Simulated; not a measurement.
# Y2Ga2, PBE: a self-consistent calculation at fixed positions

Program: an electronic-structure code (development build), plane waves with its own PAW datasets. The cell is a known structure type with other elements put in, at an estimated volume. It was generated, and needn't be a real material.

## Input

Lengths are in Å, energies in eV and positions fractional. Keys for the starting density, mixing and convergence are left out.

```yaml
crystal:
  lattice:
    - [4.340354, 0.0, 0.0]
    - [2.170177, -5.360699, 0.0]
    - [0.0, 0.0, -3.915641]
  atoms:
    - { symbol: "Y", position: [0.1401, 0.7198, 0.75] }
    - { symbol: "Y", position: [0.8599, 0.2802, 0.25] }
    - { symbol: Ga, position: [0.4326, 0.1348, 0.75] }
    - { symbol: Ga, position: [0.5674, 0.8652, 0.25] }
kpoints:
  mp_grid: { grid: [5, 4, 5], shift: [0.5, 0.0, 0.0] }
magnetization:
  spin_polarized: false
scf:
  occupations: { method: fermi_dirac, width: 0.0126 }
  lower_state_search: "off"
hamiltonian:
  pseudopotentials: { kind: paw }
  xc: pbe
basis:
  ecutwfc: 420
```

## Result

- Free energy: -15265.8730 eV per cell, -3816.4682 eV per atom (its zero depends on the PAW datasets)
- Energy extrapolated to zero smearing: -15265.8715 eV per cell
- Valence electrons: 48
- k-points at the start of the run: 33
- Spin: not polarised

Electrons near each atom are the smooth valence density's integral over a sphere (radii in Å: Y 1.40, Ga 1.40). The spheres may overlap, only waves up to 11 Å⁻¹ are summed, and the values aren't ionic charges.

| Atom | Electrons |
|---|---|
| Y 1 | 8.89 |
| Y 2 | 8.89 |
| Ga 3 | 12.33 |
| Ga 4 | 12.33 |

Long-wave Fourier components of the smooth valence density, as its integral over the cell times exp(-iG·r), in electrons:

| h k l | d, Å | Re | Im |
|---|---|---|---|
| 0 1 0 | 5.361 | 12.1 | 0.00 |
| 1 0 0 | 4.023 | -10.2 | 0.00 |
| 1 1 0 | 4.023 | -10.2 | 0.00 |
| 0 1 1 | 3.162 | 3.31 | 0.00 |
| 0 1 -1 | 3.162 | -3.31 | 0.00 |
| 1 0 1 | 2.806 | 14.6 | 0.00 |
| 1 0 -1 | 2.806 | -14.6 | 0.00 |
| 1 1 1 | 2.806 | -14.6 | 0.00 |
| 1 1 -1 | 2.806 | 14.6 | 0.00 |
| 1 2 0 | 2.759 | -13.3 | 0.00 |
| 1 -1 0 | 2.759 | -13.3 | 0.00 |
| 0 2 0 | 2.680 | -10.7 | 0.00 |
| 1 2 1 | 2.255 | -17.7 | 0.00 |
| 1 2 -1 | 2.255 | 17.7 | 0.00 |

This state isn't known to be the ground state.
